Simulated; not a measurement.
# Rb3GaN6, LDA: a self-consistent calculation at fixed positions

Program: an electronic-structure code (development build), plane waves with its own PAW datasets. The cell is a known structure type with other elements put in, at an estimated volume. It was generated, and needn't be a real material.

## Input

Lengths are in Å, energies in eV and positions fractional. Keys for the starting density, mixing and convergence are left out.

```yaml
crystal:
  lattice:
    - [0.0, 4.54039, 4.54039]
    - [4.54039, 0.0, 4.54039]
    - [4.54039, 4.54039, 0.0]
  atoms:
    - { symbol: Rb, position: [0.75, 0.75, 0.75] }
    - { symbol: Rb, position: [0.25, 0.25, 0.25] }
    - { symbol: Rb, position: [0.0, 0.0, 0.0] }
    - { symbol: Ga, position: [0.5, 0.5, 0.5] }
    - { symbol: "N", position: [0.2965, 0.7035, 0.7035] }
    - { symbol: "N", position: [0.7035, 0.2965, 0.7035] }
    - { symbol: "N", position: [0.7035, 0.2965, 0.2965] }
    - { symbol: "N", position: [0.2965, 0.7035, 0.2965] }
    - { symbol: "N", position: [0.7035, 0.7035, 0.2965] }
    - { symbol: "N", position: [0.2965, 0.2965, 0.7035] }
kpoints:
  mp_grid: { grid: [4, 4, 4], shift: [0.0, 0.0, 0.0] }
magnetization:
  spin_polarized: false
scf:
  occupations: { method: fermi_dirac }
  lower_state_search: "off"
hamiltonian:
  pseudopotentials: { kind: paw }
  xc: lda
total_charge: 2
basis:
  ecutwfc: 420
```

## Result

- Free energy: -15450.1698 eV per cell, -1545.0170 eV per atom (its zero depends on the PAW datasets)
- Energy extrapolated to zero smearing: -15449.8500 eV per cell
- Valence electrons: 68
- k-points at the start of the run: 8
- Spin: not polarised

Electrons near each atom are the smooth valence density's integral over a sphere (radii in Å: Rb 1.40, Ga 1.40, N 1.02). The spheres may overlap, only waves up to 11 Å⁻¹ are summed, and the values aren't ionic charges.

| Atom | Electrons |
|---|---|
| Rb 1 | 7.39 |
| Rb 2 | 7.39 |
| Rb 3 | 7.43 |
| Ga 4 | 14.29 |
| N 5 | 4.28 |
| N 6 | 4.28 |
| N 7 | 4.28 |
| N 8 | 4.28 |
| N 9 | 4.28 |
| N 10 | 4.28 |

Long-wave Fourier components of the smooth valence density, as its integral over the cell times exp(-iG·r), in electrons:

| h k l | d, Å | Re | Im |
|---|---|---|---|
| 0 0 1 | 5.243 | -11.9 | 0.00 |
| 0 1 0 | 5.243 | -11.9 | 0.00 |
| 1 0 0 | 5.243 | -11.9 | 0.00 |
| 1 1 1 | 5.243 | -11.9 | 0.00 |
| 0 1 1 | 4.540 | 14.1 | 0.00 |
| 1 0 1 | 4.540 | 14.1 | 0.00 |
| 1 1 0 | 4.540 | 14.1 | 0.00 |
| 1 2 1 | 3.211 | 18.3 | 0.00 |
| 2 1 1 | 3.211 | 18.3 | 0.00 |
| 0 1 -1 | 3.211 | 18.3 | 0.00 |
| 1 0 -1 | 3.211 | 18.3 | 0.00 |
| 1 1 2 | 3.211 | 18.3 | 0.00 |
| 1 -1 0 | 3.211 | 18.3 | 0.00 |
| 0 1 2 | 2.738 | -3.72 | 0.00 |

This state isn't known to be the ground state.
